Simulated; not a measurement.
# ReO6YSr2, r2SCAN: a self-consistent calculation at fixed positions

Program: an electronic-structure code (development build), plane waves with its own PAW datasets. The cell is disordered. It was generated, and needn't be a real material.

## Input

Lengths are in Å, energies in eV and positions fractional. Keys for the starting density, mixing and convergence are left out.

```yaml
crystal:
  lattice:
    - [5.250477, -0.185953, 0.132968]
    - [-1.149447, 5.081017, -0.244955]
    - [0.354552, 0.349249, 5.589717]
  atoms:
    - { symbol: Re, position: [0.824364, 0.159426, 0.965631] }
    - { symbol: O, position: [0.089058, 0.701633, 0.1255] }
    - { symbol: O, position: [0.456816, 0.046329, 0.207289] }
    - { symbol: O, position: [0.306212, 0.654779, 0.31808] }
    - { symbol: O, position: [0.480892, 0.037534, 0.75219] }
    - { symbol: O, position: [0.384694, 0.761154, 0.591917] }
    - { symbol: O, position: [0.850156, 0.762554, 0.839367] }
    - { symbol: "Y", position: [0.072573, 0.053854, 0.485415] }
    - { symbol: Sr, position: [0.394936, 0.45521, 0.928614] }
    - { symbol: Sr, position: [0.71062, 0.459521, 0.40414] }
kpoints:
  mp_grid: { grid: [4, 4, 3], shift: [0.5, 0.0, 0.5] }
magnetization:
  spin_polarized: false
scf:
  occupations: { method: fermi_dirac }
  lower_state_search: "off"
hamiltonian:
  pseudopotentials: { kind: paw }
  xc: r2scan
basis:
  ecutwfc: 500
```

## Result

- Free energy: -25251.3759 eV per cell, -2525.1376 eV per atom (its zero depends on the PAW datasets)
- Energy extrapolated to zero smearing: -25251.2870 eV per cell
- Valence electrons: 82
- k-points at the start of the run: 24
- Spin: not polarised

Electrons near each atom are the smooth valence density's integral over a sphere (radii in Å: Re 1.40, O 0.95, Y 1.40, Sr 1.40). The spheres may overlap, only waves up to 11 Å⁻¹ are summed, and the values aren't ionic charges.

| Atom | Electrons |
|---|---|
| Re 1 | 13.37 |
| O 2 | 5.45 |
| O 3 | 5.55 |
| O 4 | 5.53 |
| O 5 | 5.54 |
| O 6 | 5.53 |
| O 7 | 5.52 |
| Y 8 | 8.73 |
| Sr 9 | 8.23 |
| Sr 10 | 8.16 |

Long-wave Fourier components of the smooth valence density, as its integral over the cell times exp(-iG·r), in electrons:

| h k l | d, Å | Re | Im |
|---|---|---|---|
| 0 0 1 | 5.590 | 6.02 | -0.05 |
| 1 0 0 | 5.060 | -3.69 | 0.37 |
| 0 1 0 | 5.040 | 6.68 | 1.12 |
| 1 -1 0 | 4.142 | -8.15 | 1.54 |
| 1 0 1 | 3.929 | -3.28 | 6.42 |
| 0 1 1 | 3.786 | 1.45 | -1.03 |
| 0 1 -1 | 3.701 | -1.14 | -11.9 |
| 1 0 -1 | 3.595 | 8.42 | 9.74 |
| 1 -1 1 | 3.418 | -8.32 | 12.7 |
| 1 -1 -1 | 3.245 | 1.38 | -0.98 |
| 1 1 0 | 3.185 | 13.6 | 2.08 |
| 1 1 1 | 2.856 | -2.50 | 12.8 |
| 0 0 2 | 2.795 | 4.38 | 8.15 |
| 1 1 -1 | 2.687 | -0.25 | 20.7 |

This state isn't known to be the ground state.
